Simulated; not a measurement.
# RuNb, a composed functional: a self-consistent calculation at fixed positions

Program: an electronic-structure code (development build), plane waves with its own PAW datasets. The cell matches entry 1523398 of the Crystallography Open Database, at 0.969 times its volume per atom.

## Input

Lengths are in Å, energies in eV and positions fractional. Keys for the starting density, mixing and convergence are left out.

```yaml
crystal:
  lattice:
    - [3.15091758, 0.0, 0.0]
    - [0.0, 3.15091758, 0.0]
    - [0.0, 0.0, 3.15091758]
  atoms:
    - { symbol: Ru, position: [0.5, 0.5, 0.5] }
    - { symbol: Nb, position: [0.0, 0.0, 0.0] }
kpoints:
  mp_grid: { grid: [6, 6, 6], shift: [0.5, 0.5, 0.5] }
magnetization:
  spin_polarized: false
scf:
  occupations: { method: fermi_dirac, width: 0.0744 }
  lower_state_search: "off"
hamiltonian:
  pseudopotentials: { kind: paw }
  xc:
    exchange: { pbe: { weight: 1.0, kappa: 1.069, mu: 0.1497 } }
    correlation: pbe
basis:
  ecutwfc: 420
```

## Result

- Free energy: -10337.7580 eV per cell, -5168.8790 eV per atom (its zero depends on the PAW datasets)
- Energy extrapolated to zero smearing: -10337.7318 eV per cell
- Valence electrons: 29
- k-points at the start of the run: 10
- Spin: not polarised

Electrons near each atom are the smooth valence density's integral over a sphere (radii in Å: Ru 1.40, Nb 1.40). The spheres may overlap, only waves up to 11 Å⁻¹ are summed, and the values aren't ionic charges.

| Atom | Electrons |
|---|---|
| Ru 1 | 15.34 |
| Nb 2 | 11.49 |

Long-wave Fourier components of the smooth valence density, as its integral over the cell times exp(-iG·r), in electrons:

| h k l | d, Å | Re | Im |
|---|---|---|---|
| 0 0 1 | 3.151 | -2.95 | 0.00 |
| 0 1 0 | 3.151 | -2.95 | 0.00 |
| 1 0 0 | 3.151 | -2.95 | 0.00 |
| 0 1 1 | 2.228 | 11.2 | 0.00 |
| 0 1 -1 | 2.228 | 11.2 | 0.00 |
| 1 0 1 | 2.228 | 11.2 | 0.00 |
| 1 0 -1 | 2.228 | 11.2 | 0.00 |
| 1 1 0 | 2.228 | 11.2 | 0.00 |
| 1 -1 0 | 2.228 | 11.2 | 0.00 |
| 1 1 1 | 1.819 | -1.77 | 0.00 |
| 1 1 -1 | 1.819 | -1.77 | 0.00 |
| 1 -1 1 | 1.819 | -1.77 | 0.00 |
| 1 -1 -1 | 1.819 | -1.77 | 0.00 |
| 0 0 2 | 1.575 | 5.60 | 0.00 |

This state isn't known to be the ground state.
